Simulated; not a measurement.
# PbOYb3, PBEsol: a self-consistent calculation at fixed positions

Program: an electronic-structure code (development build), plane waves with its own PAW datasets. The cell is strained, with displaced atoms. It was generated, and needn't be a real material.

## Input

Lengths are in Å, energies in eV and positions fractional. Keys for the starting density, mixing and convergence are left out.

```yaml
crystal:
  lattice:
    - [4.819237, 0.075291, -0.019393]
    - [0.075291, 4.964484, 0.091682]
    - [-0.019393, 0.091682, 4.681156]
  atoms:
    - { symbol: Pb, position: [0.010662, 0.001218, 0.931777] }
    - { symbol: O, position: [0.491552, 0.53803, 0.553747] }
    - { symbol: Yb, position: [0.995409, 0.482924, 0.576102] }
    - { symbol: Yb, position: [0.511814, 0.040946, 0.485501] }
    - { symbol: Yb, position: [0.50662, 0.503143, 0.98971] }
kpoints:
  mp_grid: { grid: [4, 4, 4], shift: [0.0, 0.5, 0.0] }
magnetization:
  spin_polarized: false
scf:
  occupations: { method: fermi_dirac }
  lower_state_search: "off"
hamiltonian:
  pseudopotentials: { kind: paw }
  xc: pbesol
basis:
  ecutwfc: 420
```

## Result

- Free energy: -53349.3816 eV per cell, -10669.8763 eV per atom (its zero depends on the PAW datasets)
- Energy extrapolated to zero smearing: -53349.3186 eV per cell
- Valence electrons: 92
- k-points at the start of the run: 32
- Spin: not polarised

Electrons near each atom are the smooth valence density's integral over a sphere (radii in Å: Pb 1.40, O 0.95, Yb 1.40). The spheres may overlap, only waves up to 11 Å⁻¹ are summed, and the values aren't ionic charges.

| Atom | Electrons |
|---|---|
| Pb 1 | 12.25 |
| O 2 | 5.68 |
| Yb 3 | 22.22 |
| Yb 4 | 22.12 |
| Yb 5 | 22.33 |

Long-wave Fourier components of the smooth valence density, as its integral over the cell times exp(-iG·r), in electrons:

| h k l | d, Å | Re | Im |
|---|---|---|---|
| 0 1 0 | 4.960 | -15.2 | -5.81 |
| 1 0 0 | 4.817 | -14.7 | 1.92 |
| 0 0 1 | 4.678 | -13.0 | 15.0 |
| 1 1 0 | 3.511 | -3.27 | 0.75 |
| 0 1 1 | 3.470 | -6.78 | -3.44 |
| 1 -1 0 | 3.403 | -4.21 | -1.33 |
| 1 0 -1 | 3.372 | -3.65 | -11.7 |
| 1 0 1 | 3.341 | -3.38 | 9.08 |
| 0 1 -1 | 3.340 | -7.02 | 14.1 |
| 1 1 1 | 2.836 | 49.2 | -4.47 |
| 1 -1 -1 | 2.796 | 48.5 | 0.46 |
| 1 1 -1 | 2.781 | 44.5 | -3.31 |
| 1 -1 1 | 2.711 | 45.4 | -0.73 |
| 0 2 0 | 2.480 | 50.6 | -6.55 |

This state isn't known to be the ground state.
